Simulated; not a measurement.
# Tl4Cl4Be2Li2P2, a composed functional: a self-consistent calculation at fixed positions

Program: an electronic-structure code (development build), plane waves with its own PAW datasets. The cell is a stack of two films. It was generated, and needn't be a real material.

## Input

Lengths are in Å, energies in eV and positions fractional. Keys for the starting density, mixing and convergence are left out.

```yaml
crystal:
  lattice:
    - [3.793346, -0.004773, 0.003619]
    - [0.007337, -5.821376, -0.012455]
    - [0.014495, 0.032455, 15.279206]
  atoms:
    - { symbol: Tl, position: [0.297283, 0.908205, 0.089832] }
    - { symbol: Tl, position: [0.308821, 0.403657, 0.269878] }
    - { symbol: Tl, position: [0.322577, 0.905505, 0.444636] }
    - { symbol: Tl, position: [0.315927, 0.403245, 0.616573] }
    - { symbol: Cl, position: [0.813513, 0.40282, 0.085499] }
    - { symbol: Cl, position: [0.803385, 0.899781, 0.264933] }
    - { symbol: Cl, position: [0.813764, 0.4129, 0.441167] }
    - { symbol: Cl, position: [0.818805, 0.907845, 0.622181] }
    - { symbol: Be, position: [0.942241, 0.954957, 0.808083] }
    - { symbol: Be, position: [0.448851, 0.956683, 0.930088] }
    - { symbol: Li, position: [0.455264, 0.615056, 0.804438] }
    - { symbol: Li, position: [0.946733, 0.287718, 0.928714] }
    - { symbol: P, position: [0.438601, 0.182257, 0.804876] }
    - { symbol: P, position: [0.948043, 0.739482, 0.932239] }
kpoints:
  mp_grid: { grid: [5, 3, 2], shift: [0.0, 0.5, 0.5] }
magnetization:
  spin_polarized: false
scf:
  occupations: { method: gaussian, width: 0.1567 }
  lower_state_search: "off"
hamiltonian:
  pseudopotentials: { kind: paw }
  xc: { exchange: r2scan, correlation: pbe }
basis:
  ecutwfc: 500
```

## Result

- Free energy: -52286.9005 eV per cell, -3734.7786 eV per atom (its zero depends on the PAW datasets)
- Energy extrapolated to zero smearing: -52286.9005 eV per cell
- Valence electrons: 100
- k-points at the start of the run: 15
- Spin: not polarised

Electrons near each atom are the smooth valence density's integral over a sphere (radii in Å: Tl 1.40, Cl 1.28, Be 1.31, Li 1.40, P 1.39). The spheres may overlap, only waves up to 11 Å⁻¹ are summed, and the values aren't ionic charges.

| Atom | Electrons |
|---|---|
| Tl 1 | 11.16 |
| Tl 2 | 11.10 |
| Tl 3 | 11.10 |
| Tl 4 | 11.11 |
| Cl 5 | 6.21 |
| Cl 6 | 6.19 |
| Cl 7 | 6.20 |
| Cl 8 | 6.18 |
| Be 9 | 1.73 |
| Be 10 | 1.86 |
| Li 11 | 2.56 |
| Li 12 | 2.63 |
| P 13 | 4.53 |
| P 14 | 4.57 |

Long-wave Fourier components of the smooth valence density, as its integral over the cell times exp(-iG·r), in electrons:

| h k l | d, Å | Re | Im |
|---|---|---|---|
| 0 0 1 | 15.279 | -6.15 | -10.0 |
| 0 0 2 | 7.639 | 4.48 | -5.98 |
| 0 1 0 | 5.821 | 1.72 | 0.11 |
| 0 1 -1 | 5.448 | 1.69 | 3.62 |
| 0 1 1 | 5.432 | 6.29 | 2.25 |
| 0 0 3 | 5.093 | 1.42 | 1.21 |
| 0 1 -2 | 4.640 | 7.87 | 5.17 |
| 0 1 2 | 4.621 | 4.77 | 8.34 |
| 0 1 -3 | 3.841 | -12.0 | 8.83 |
| 0 1 3 | 3.825 | 0.27 | -14.0 |
| 0 0 4 | 3.820 | -7.36 | -5.44 |
| 1 0 0 | 3.793 | -5.64 | -14.3 |
| 1 0 1 | 3.683 | 1.06 | 3.67 |
| 1 0 -1 | 3.680 | 8.29 | 4.32 |

This state isn't known to be the ground state.
